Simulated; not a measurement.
# O8Re2PbBi, a composed functional: a self-consistent calculation at fixed positions

Program: an electronic-structure code (development build), plane waves with its own PAW datasets. The cell is a crystal's, with a point defect. It was generated, and needn't be a real material.

## Input

Lengths are in Å, energies in eV and positions fractional. Keys for the starting density, mixing and convergence are left out.

```yaml
crystal:
  lattice:
    - [3.846666, 0.036383, 0.023548]
    - [1.852662, -7.18706, -0.000552]
    - [-0.033945, -0.009147, -5.264288]
  atoms:
    - { symbol: O, position: [0.178047, 0.617532, 0.516047] }
    - { symbol: O, position: [0.811982, 0.371021, 0.009888] }
    - { symbol: O, position: [0.815591, 0.380795, 0.491805] }
    - { symbol: O, position: [0.187869, 0.63086, 0.984269] }
    - { symbol: Re, position: [0.087013, 0.815266, 0.744025] }
    - { symbol: Re, position: [0.920872, 0.165172, 0.25693] }
    - { symbol: Pb, position: [0.309642, 0.372174, 0.758088] }
    - { symbol: Bi, position: [0.698955, 0.623034, 0.270029] }
    - { symbol: O, position: [0.603785, 0.818052, 0.746058] }
    - { symbol: O, position: [0.387206, 0.193203, 0.240692] }
    - { symbol: O, position: [0.995488, 0.001365, 0.999369] }
    - { symbol: O, position: [0.997422, 0.005225, 0.502245] }
kpoints:
  mp_grid: { grid: [5, 3, 4], shift: [0.0, 0.5, 0.0] }
magnetization:
  spin_polarized: false
scf:
  occupations: { method: cold, width: 0.2393 }
  lower_state_search: "off"
hamiltonian:
  pseudopotentials: { kind: paw }
  xc: { exchange: { rpbe: 0.4, b88: 0.6 }, correlation: pbe }
basis:
  ecutwfc: 420
```

## Result

- Free energy: -50706.0145 eV per cell, -4225.5012 eV per atom (its zero depends on the PAW datasets)
- Energy extrapolated to zero smearing: -50706.0094 eV per cell
- Valence electrons: 107
- k-points at the start of the run: 31
- Spin: not polarised

Electrons near each atom are the smooth valence density's integral over a sphere (radii in Å: O 0.95, Re 1.40, Pb 1.40, Bi 1.40). The spheres may overlap, only waves up to 11 Å⁻¹ are summed, and the values aren't ionic charges.

| Atom | Electrons |
|---|---|
| O 1 | 5.88 |
| O 2 | 5.78 |
| O 3 | 5.81 |
| O 4 | 5.86 |
| Re 5 | 15.17 |
| Re 6 | 15.21 |
| Pb 7 | 12.16 |
| Bi 8 | 12.82 |
| O 9 | 5.81 |
| O 10 | 5.79 |
| O 11 | 5.87 |
| O 12 | 5.97 |

Long-wave Fourier components of the smooth valence density, as its integral over the cell times exp(-iG·r), in electrons:

| h k l | d, Å | Re | Im |
|---|---|---|---|
| 0 1 0 | 7.204 | -6.36 | 0.57 |
| 0 0 1 | 5.264 | -1.61 | 0.07 |
| 0 1 1 | 4.257 | -14.5 | -1.90 |
| 0 1 -1 | 4.244 | 16.1 | -0.94 |
| 1 0 0 | 3.734 | 20.6 | 0.27 |
| 1 1 0 | 3.698 | 16.6 | 0.40 |
| 0 2 0 | 3.602 | -8.22 | -1.62 |
| 1 0 -1 | 3.064 | -19.3 | -1.18 |
| 1 1 -1 | 3.042 | 20.5 | 1.35 |
| 1 -1 0 | 3.031 | 7.94 | -0.39 |
| 1 0 1 | 3.027 | 17.3 | -1.94 |
| 1 1 1 | 3.010 | -19.2 | 1.62 |
| 0 2 1 | 2.977 | -33.9 | -0.19 |
| 1 2 0 | 2.974 | 6.17 | -0.27 |

This state isn't known to be the ground state.
